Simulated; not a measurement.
# HoS, HSE06: a self-consistent calculation at fixed positions

Program: an electronic-structure code (development build), plane waves with its own PAW datasets. The cell is a known structure type with other elements put in, at an estimated volume. It was generated, and needn't be a real material.

## Input

Lengths are in Å, energies in eV and positions fractional. Keys for the starting density, mixing and convergence are left out.

```yaml
crystal:
  lattice:
    - [0.0, 2.785247, 2.785247]
    - [2.785247, 0.0, 2.785247]
    - [2.785247, 2.785247, 0.0]
  atoms:
    - { symbol: Ho, position: [0.0, 0.0, 0.0], spin: 4.0 }
    - { symbol: S, position: [0.5, 0.5, 0.5] }
kpoints:
  mp_grid: { grid: [6, 6, 6], shift: [0, 0, 0] }
magnetization:
  spin_polarized: true
scf:
  occupations: { method: fermi_dirac, width: 0.0172 }
hamiltonian:
  pseudopotentials: { kind: paw }
  xc: hse06
basis:
  ecutwfc: 420
```

## Result

- Free energy: -12226.6670 eV per cell, -6113.3335 eV per atom (its zero depends on the PAW datasets)
- Energy extrapolated to zero smearing: -12226.6668 eV per cell
- Valence electrons: 27
- k-points at the start of the run: 16
- Spin: collinear
- Total spin moment of the cell: about 4.0 μB

Electrons near each atom are the smooth valence density's integral over a sphere (radii in Å: Ho 1.40, S 1.32). The spheres may overlap, only waves up to 11 Å⁻¹ are summed, and the values aren't ionic charges. The spin moments are the program's own, from other spheres that don't overlap.

| Atom | Electrons | Spin moment, μB |
|---|---|---|
| Ho 1 | 18.77 | 4.00 |
| S 2 | 5.50 | -0.02 |

Long-wave Fourier components of the smooth valence density, as its integral over the cell times exp(-iG·r), in electrons:

| h k l | d, Å | Re | Im |
|---|---|---|---|
| 1 1 1 | 3.216 | 11.0 | 0.00 |
| 0 0 1 | 3.216 | 11.0 | 0.00 |
| 0 1 0 | 3.216 | 11.0 | 0.00 |
| 1 0 0 | 3.216 | 11.0 | 0.00 |
| 0 1 1 | 2.785 | 15.0 | 0.00 |
| 1 0 1 | 2.785 | 15.0 | 0.00 |
| 1 1 0 | 2.785 | 15.0 | 0.00 |
| 1 1 2 | 1.970 | 9.81 | 0.00 |
| 1 -1 0 | 1.970 | 9.81 | 0.00 |
| 0 1 -1 | 1.970 | 9.81 | 0.00 |
| 1 0 -1 | 1.970 | 9.81 | 0.00 |
| 1 2 1 | 1.970 | 9.81 | 0.00 |
| 2 1 1 | 1.970 | 9.81 | 0.00 |
| 0 2 1 | 1.680 | 7.09 | 0.00 |

This state isn't known to be the ground state. A hybrid can settle in a wrong state on a partly filled d or f shell, so these values are doubtful.
